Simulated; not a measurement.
# Br8Ba4, PBE: a self-consistent calculation at fixed positions

Program: an electronic-structure code (development build), plane waves with its own PAW datasets. The cell is a slab in vacuum. It was generated, and needn't be a real material.

## Input

Lengths are in Å, energies in eV and positions fractional. Keys for the starting density, mixing and convergence are left out.

```yaml
crystal:
  lattice:
    - [9.449493, 0.0, 0.0]
    - [-0.013355, 7.90397, 0.0]
    - [0.0, 0.0, 20.61126814]
  atoms:
    - { symbol: Br, position: [0.827881, 0.03377, 0.5702809] }
    - { symbol: Br, position: [0.330646, 0.441738, 0.43952084] }
    - { symbol: Br, position: [0.679775, 0.548941, 0.55273691] }
    - { symbol: Br, position: [0.105343, 0.951051, 0.43342223] }
    - { symbol: Ba, position: [0.113374, 0.274468, 0.55625323] }
    - { symbol: Ba, position: [0.592484, 0.253719, 0.43877626] }
    - { symbol: Ba, position: [0.368159, 0.712798, 0.55997419] }
    - { symbol: Ba, position: [0.907143, 0.733768, 0.45235506] }
    - { symbol: Br, position: [0.400274, 0.166473, 0.56067917] }
    - { symbol: Br, position: [0.934837, 0.350987, 0.4297191] }
    - { symbol: Br, position: [0.046386, 0.615124, 0.5498292] }
    - { symbol: Br, position: [0.570569, 0.847095, 0.45442511] }
kpoints:
  mp_grid: { grid: [2, 3, 1], shift: [0.5, 0.0, 0.0] }
magnetization:
  spin_polarized: false
scf:
  occupations: { method: fermi_dirac }
hamiltonian:
  pseudopotentials: { kind: paw }
  xc: pbe
basis:
  ecutwfc: 420
```

## Result

- Free energy: -46084.1465 eV per cell, -3840.3455 eV per atom (its zero depends on the PAW datasets)
- Energy extrapolated to zero smearing: -46084.1465 eV per cell
- Valence electrons: 96
- k-points at the start of the run: 3
- Spin: not polarised

Electrons near each atom are the smooth valence density's integral over a sphere (radii in Å: Br 1.40, Ba 1.40). The spheres may overlap, only waves up to 11 Å⁻¹ are summed, and the values aren't ionic charges.

| Atom | Electrons |
|---|---|
| Br 1 | 6.05 |
| Br 2 | 6.13 |
| Br 3 | 6.09 |
| Br 4 | 6.21 |
| Ba 5 | 7.43 |
| Ba 6 | 7.34 |
| Ba 7 | 7.32 |
| Ba 8 | 7.59 |
| Br 9 | 6.15 |
| Br 10 | 6.13 |
| Br 11 | 6.32 |
| Br 12 | 6.12 |

Long-wave Fourier components of the smooth valence density, as its integral over the cell times exp(-iG·r), in electrons:

| h k l | d, Å | Re | Im |
|---|---|---|---|
| 0 0 1 | 20.611 | -87.7 | 0.01 |
| 0 0 2 | 10.306 | 65.4 | -0.07 |
| 1 0 0 | 9.450 | 4.18 | -0.59 |
| 1 0 1 | 8.590 | -1.05 | -0.33 |
| 1 0 -1 | 8.590 | -6.24 | 1.33 |
| 0 1 0 | 7.904 | -5.39 | -1.15 |
| 0 1 1 | 7.380 | 4.53 | 0.48 |
| 0 1 -1 | 7.380 | 5.89 | 0.47 |
| 1 0 2 | 6.965 | -2.55 | 0.99 |
| 1 0 -2 | 6.965 | 7.07 | -1.48 |
| 0 0 3 | 6.870 | -36.0 | 0.20 |
| 0 1 2 | 6.272 | -3.67 | 1.57 |
| 0 1 -2 | 6.272 | -5.65 | 0.93 |
| 1 -1 0 | 6.068 | 2.10 | 0.28 |

This state isn't known to be the ground state.
